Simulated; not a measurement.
# La2Cu2Si2, revPBE: a self-consistent calculation at fixed positions

Program: an electronic-structure code (development build), plane waves with its own PAW datasets. The cell matches entry 1542213 of the Crystallography Open Database, at 0.994 times its volume per atom.

## Input

Lengths are in Å, energies in eV and positions fractional. Keys for the starting density, mixing and convergence are left out.

```yaml
crystal:
  lattice:
    - [4.256152, 0.0, 0.0]
    - [-2.128076, 3.685938, 0.0]
    - [0.0, 0.0, 8.137085]
  atoms:
    - { symbol: La, position: [0.0, 0.0, 0.0] }
    - { symbol: La, position: [0.0, 0.0, 0.5] }
    - { symbol: Cu, position: [0.3333, 0.6667, 0.25] }
    - { symbol: Cu, position: [0.6666, 0.3333, 0.75] }
    - { symbol: Si, position: [0.3333, 0.6667, 0.75] }
    - { symbol: Si, position: [0.6666, 0.3333, 0.25] }
kpoints:
  mp_grid: { grid: [5, 5, 3], shift: [0.0, 0.0, 0.0] }
magnetization:
  spin_polarized: false
scf:
  occupations: { method: gaussian, width: 0.0813 }
  lower_state_search: "off"
hamiltonian:
  pseudopotentials: { kind: paw }
  xc: revpbe
basis:
  ecutwfc: 420
```

## Result

- Free energy: -27051.4215 eV per cell, -4508.5702 eV per atom (its zero depends on the PAW datasets)
- Energy extrapolated to zero smearing: -27051.4186 eV per cell
- Valence electrons: 68
- k-points at the start of the run: 18
- Spin: not polarised

Electrons near each atom are the smooth valence density's integral over a sphere (radii in Å: La 1.40, Cu 1.40, Si 1.40). The spheres may overlap, only waves up to 11 Å⁻¹ are summed, and the values aren't ionic charges.

| Atom | Electrons |
|---|---|
| La 1 | 8.22 |
| La 2 | 8.22 |
| Cu 3 | 18.67 |
| Cu 4 | 18.67 |
| Si 5 | 3.44 |
| Si 6 | 3.44 |

Long-wave Fourier components of the smooth valence density, as its integral over the cell times exp(-iG·r), in electrons:

| h k l | d, Å | Re | Im |
|---|---|---|---|
| 0 0 2 | 4.069 | -24.6 | 0.00 |
| 0 1 0 | 3.686 | -6.77 | 0.00 |
| 1 0 0 | 3.686 | -6.78 | -0.01 |
| 1 -1 0 | 3.686 | -6.78 | -0.01 |
| 0 1 1 | 3.357 | 23.8 | 0.00 |
| 0 1 -1 | 3.357 | -23.8 | 0.00 |
| 1 0 1 | 3.357 | -23.8 | -0.01 |
| 1 0 -1 | 3.357 | 23.8 | 0.01 |
| 1 -1 1 | 3.357 | 23.8 | 0.01 |
| 1 -1 -1 | 3.357 | -23.8 | -0.01 |
| 0 1 2 | 2.732 | 21.4 | 0.00 |
| 0 1 -2 | 2.732 | 21.4 | 0.00 |
| 1 0 2 | 2.732 | 21.4 | 0.00 |
| 1 0 -2 | 2.732 | 21.4 | 0.00 |

This state isn't known to be the ground state.
